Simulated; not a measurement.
# C8Ca4, a composed functional: a self-consistent calculation at fixed positions

Program: an electronic-structure code (development build), plane waves with its own PAW datasets. The cell matches entry 1540818 of the Crystallography Open Database, at 1.000 times its volume per atom.

## Input

Lengths are in Å, energies in eV and positions fractional. Keys for the starting density, mixing and convergence are left out.

```yaml
crystal:
  lattice:
    - [4.22033, 5.91999, 0.0]
    - [4.19967, -5.91999, 0.0]
    - [0.17186, 0.23337, -3.92933]
  atoms:
    - { symbol: C, position: [0.313, 0.061, 0.808] }
    - { symbol: C, position: [0.687, 0.939, 0.192] }
    - { symbol: Ca, position: [0.516, 0.234, 0.283] }
    - { symbol: Ca, position: [0.484, 0.766, 0.717] }
    - { symbol: Ca, position: [0.984, 0.766, 0.217] }
    - { symbol: Ca, position: [0.016, 0.234, 0.783] }
    - { symbol: C, position: [0.19, 0.942, 0.683] }
    - { symbol: C, position: [0.81, 0.058, 0.317] }
    - { symbol: C, position: [0.75, 0.43, 0.683] }
    - { symbol: C, position: [0.25, 0.57, 0.317] }
    - { symbol: C, position: [0.75, 0.57, 0.808] }
    - { symbol: C, position: [0.25, 0.43, 0.192] }
kpoints:
  mp_grid: { grid: [3, 3, 5], shift: [0.0, 0.0, 0.0] }
magnetization:
  spin_polarized: false
scf:
  occupations: { method: fermi_dirac, width: 0.0264 }
  lower_state_search: "off"
hamiltonian:
  pseudopotentials: { kind: paw }
  xc: { exchange: r2scan, correlation: pbe }
basis:
  ecutwfc: 500
```

## Result

- Free energy: -9298.6502 eV per cell, -774.8875 eV per atom (its zero depends on the PAW datasets)
- Energy extrapolated to zero smearing: -9298.6502 eV per cell
- Valence electrons: 72
- k-points at the start of the run: 23
- Spin: not polarised

Electrons near each atom are the smooth valence density's integral over a sphere (radii in Å: C 1.06, Ca 1.40). The spheres may overlap, only waves up to 11 Å⁻¹ are summed, and the values aren't ionic charges.

| Atom | Electrons |
|---|---|
| C 1 | 4.56 |
| C 2 | 4.56 |
| Ca 3 | 8.39 |
| Ca 4 | 8.39 |
| Ca 5 | 8.38 |
| Ca 6 | 8.38 |
| C 7 | 4.55 |
| C 8 | 4.55 |
| C 9 | 4.61 |
| C 10 | 4.61 |
| C 11 | 4.61 |
| C 12 | 4.61 |

Long-wave Fourier components of the smooth valence density, as its integral over the cell times exp(-iG·r), in electrons:

| h k l | d, Å | Re | Im |
|---|---|---|---|
| 0 1 0 | 6.856 | 3.79 | 0.00 |
| 1 0 0 | 6.851 | -0.14 | 0.00 |
| 1 1 0 | 4.206 | -0.17 | 0.00 |
| 0 0 1 | 3.929 | -0.65 | 0.00 |
| 1 -2 0 | 3.569 | 0.11 | 0.00 |
| 2 -1 0 | 3.567 | 7.46 | 0.00 |
| 1 0 1 | 3.516 | 4.85 | 0.00 |
| 0 2 0 | 3.428 | -9.69 | 0.00 |
| 2 0 0 | 3.425 | 5.34 | 0.00 |
| 0 1 1 | 3.411 | 0.05 | 0.00 |
| 0 1 -1 | 3.408 | -0.10 | 0.00 |
| 1 -1 1 | 3.365 | -1.20 | 0.00 |
| 1 0 -1 | 3.310 | 1.62 | 0.00 |
| 1 -1 -1 | 3.186 | 7.12 | 0.00 |

This state isn't known to be the ground state.
